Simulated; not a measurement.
# N2CH6, a composed functional: a self-consistent calculation at fixed positions

Program: an electronic-structure code (development build), plane waves with its own PAW datasets. The system is an isolated atom, molecule or cluster in a periodic box.

## Input

Lengths are in Å, energies in eV and positions fractional. Keys for the starting density, mixing and convergence are left out.

```yaml
crystal:
  lattice:
    - [12.136668, 0.0, 0.0]
    - [0.0, 11.360882, 0.0]
    - [0.0, 0.0, 10.053211]
  atoms:
    - { symbol: "N", position: [0.373705077, 0.541279722, 0.482285167] }
    - { symbol: "N", position: [0.502340244, 0.560447787, 0.441913348] }
    - { symbol: C, position: [0.547255114, 0.445962294, 0.478572814] }
    - { symbol: H, position: [0.370751882, 0.552727145, 0.568727304] }
    - { symbol: H, position: [0.347628387, 0.628633562, 0.437395095] }
    - { symbol: H, position: [0.521529009, 0.625201064, 0.498961511] }
    - { symbol: H, position: [0.537406041, 0.425720384, 0.580328093] }
    - { symbol: H, position: [0.652371613, 0.446770111, 0.4627931] }
    - { symbol: H, position: [0.5067701, 0.371366438, 0.419671907] }
kpoints:
  mp_grid: { grid: [1, 1, 1], shift: [0.0, 0.0, 0.0] }
magnetization:
  spin_polarized: false
scf:
  occupations: { method: fermi_dirac, width: 0.0958 }
  lower_state_search: "off"
hamiltonian:
  pseudopotentials: { kind: paw }
  xc: { exchange: { b88: 0.28, pbe: 0.72 }, correlation: pbe }
basis:
  ecutwfc: 420
```

## Result

- Free energy: -1113.5974 eV per cell, -123.7330 eV per atom (its zero depends on the PAW datasets)
- Energy extrapolated to zero smearing: -1113.5974 eV per cell
- Valence electrons: 20
- k-points at the start of the run: 1
- Spin: not polarised

Electrons near each atom are the smooth valence density's integral over a sphere (radii in Å: N 1.02, C 1.06, H 0.66). The spheres may overlap, only waves up to 11 Å⁻¹ are summed, and the values aren't ionic charges.

| Atom | Electrons |
|---|---|
| N 1 | 5.27 |
| N 2 | 5.31 |
| C 3 | 4.51 |
| H 4 | 1.28 |
| H 5 | 0.79 |
| H 6 | 1.09 |
| H 7 | 0.94 |
| H 8 | 0.69 |
| H 9 | 0.81 |

Long-wave Fourier components of the smooth valence density, as its integral over the cell times exp(-iG·r), in electrons:

| h k l | d, Å | Re | Im |
|---|---|---|---|
| 1 0 0 | 12.137 | -16.6 | -2.60 |
| 0 1 0 | 11.361 | -17.6 | 1.90 |
| 0 0 1 | 10.053 | -18.3 | -3.16 |
| 1 1 0 | 8.294 | 16.8 | 0.99 |
| 1 -1 0 | 8.294 | 12.4 | 3.73 |
| 1 0 1 | 7.742 | 15.1 | 5.22 |
| 1 0 -1 | 7.742 | 15.4 | -0.30 |
| 0 1 1 | 7.529 | 16.8 | 0.94 |
| 0 1 -1 | 7.529 | 15.6 | -4.48 |
| 1 1 1 | 6.398 | -15.8 | -3.57 |
| 1 1 -1 | 6.398 | -15.0 | 1.64 |
| 1 -1 1 | 6.398 | -10.7 | -5.65 |
| 1 -1 -1 | 6.398 | -12.0 | -1.39 |
| 2 0 0 | 6.068 | 9.20 | 2.56 |

This state isn't known to be the ground state.
